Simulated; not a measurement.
# Ru2Ni4Se8, r2SCAN: a self-consistent calculation at fixed positions

Program: an electronic-structure code (development build), plane waves with its own PAW datasets. The cell is a known structure type with other elements put in, at an estimated volume. It was generated, and needn't be a real material.

## Input

Lengths are in Å, energies in eV and positions fractional. Keys for the starting density, mixing and convergence are left out.

```yaml
crystal:
  lattice:
    - [0.0, 5.124974, 5.124974]
    - [5.124974, 0.0, 5.124974]
    - [5.124974, 5.124974, 0.0]
  atoms:
    - { symbol: Ru, position: [0.0, 0.0, 0.0] }
    - { symbol: Ru, position: [0.25, 0.25, 0.25] }
    - { symbol: Ni, position: [0.625, 0.625, 0.625] }
    - { symbol: Ni, position: [0.125, 0.625, 0.625] }
    - { symbol: Ni, position: [0.625, 0.625, 0.125] }
    - { symbol: Ni, position: [0.625, 0.125, 0.625] }
    - { symbol: Se, position: [0.3849, 0.3849, 0.3849] }
    - { symbol: Se, position: [0.4047, 0.8651, 0.8651] }
    - { symbol: Se, position: [0.3849, 0.3849, 0.8453] }
    - { symbol: Se, position: [0.8651, 0.4047, 0.8651] }
    - { symbol: Se, position: [0.8453, 0.3849, 0.3849] }
    - { symbol: Se, position: [0.8651, 0.8651, 0.8651] }
    - { symbol: Se, position: [0.3849, 0.8453, 0.3849] }
    - { symbol: Se, position: [0.8651, 0.8651, 0.4047] }
kpoints:
  mp_grid: { grid: [3, 3, 3], shift: [0.0, 0.0, 0.0] }
magnetization:
  spin_polarized: false
scf:
  occupations: { method: fermi_dirac }
  lower_state_search: "off"
hamiltonian:
  pseudopotentials: { kind: paw }
  xc: r2scan
basis:
  ecutwfc: 500
```

## Result

- Free energy: -78991.3273 eV per cell, -5642.2377 eV per atom (its zero depends on the PAW datasets)
- Energy extrapolated to zero smearing: -78991.1817 eV per cell
- Valence electrons: 232
- k-points at the start of the run: 4
- Spin: not polarised

Electrons near each atom are the smooth valence density's integral over a sphere (radii in Å: Ru 1.40, Ni 1.38, Se 1.40). The spheres may overlap, only waves up to 11 Å⁻¹ are summed, and the values aren't ionic charges.

| Atom | Electrons |
|---|---|
| Ru 1 | 15.30 |
| Ru 2 | 15.30 |
| Ni 3 | 17.72 |
| Ni 4 | 17.72 |
| Ni 5 | 17.72 |
| Ni 6 | 17.72 |
| Se 7 | 15.13 |
| Se 8 | 15.13 |
| Se 9 | 15.13 |
| Se 10 | 15.13 |
| Se 11 | 15.13 |
| Se 12 | 15.13 |
| Se 13 | 15.13 |
| Se 14 | 15.13 |

Long-wave Fourier components of the smooth valence density, as its integral over the cell times exp(-iG·r), in electrons:

| h k l | d, Å | Re | Im |
|---|---|---|---|
| 0 0 1 | 5.918 | -17.1 | 17.1 |
| 0 1 0 | 5.918 | -17.1 | 17.1 |
| 1 0 0 | 5.918 | -17.1 | 17.1 |
| 1 1 1 | 5.918 | -17.1 | -17.1 |
| 0 1 -1 | 3.624 | 23.7 | 0.00 |
| 1 0 -1 | 3.624 | 23.7 | 0.00 |
| 1 1 2 | 3.624 | 23.7 | 0.00 |
| 1 2 1 | 3.624 | 23.7 | 0.00 |
| 1 -1 0 | 3.624 | 23.7 | 0.00 |
| 2 1 1 | 3.624 | 23.7 | 0.00 |
| 0 1 2 | 3.091 | 27.4 | 27.4 |
| 0 2 1 | 3.091 | 27.4 | 27.4 |
| 1 0 2 | 3.091 | 27.4 | 27.4 |
| 1 1 -1 | 3.091 | 27.4 | -27.4 |

This state isn't known to be the ground state.
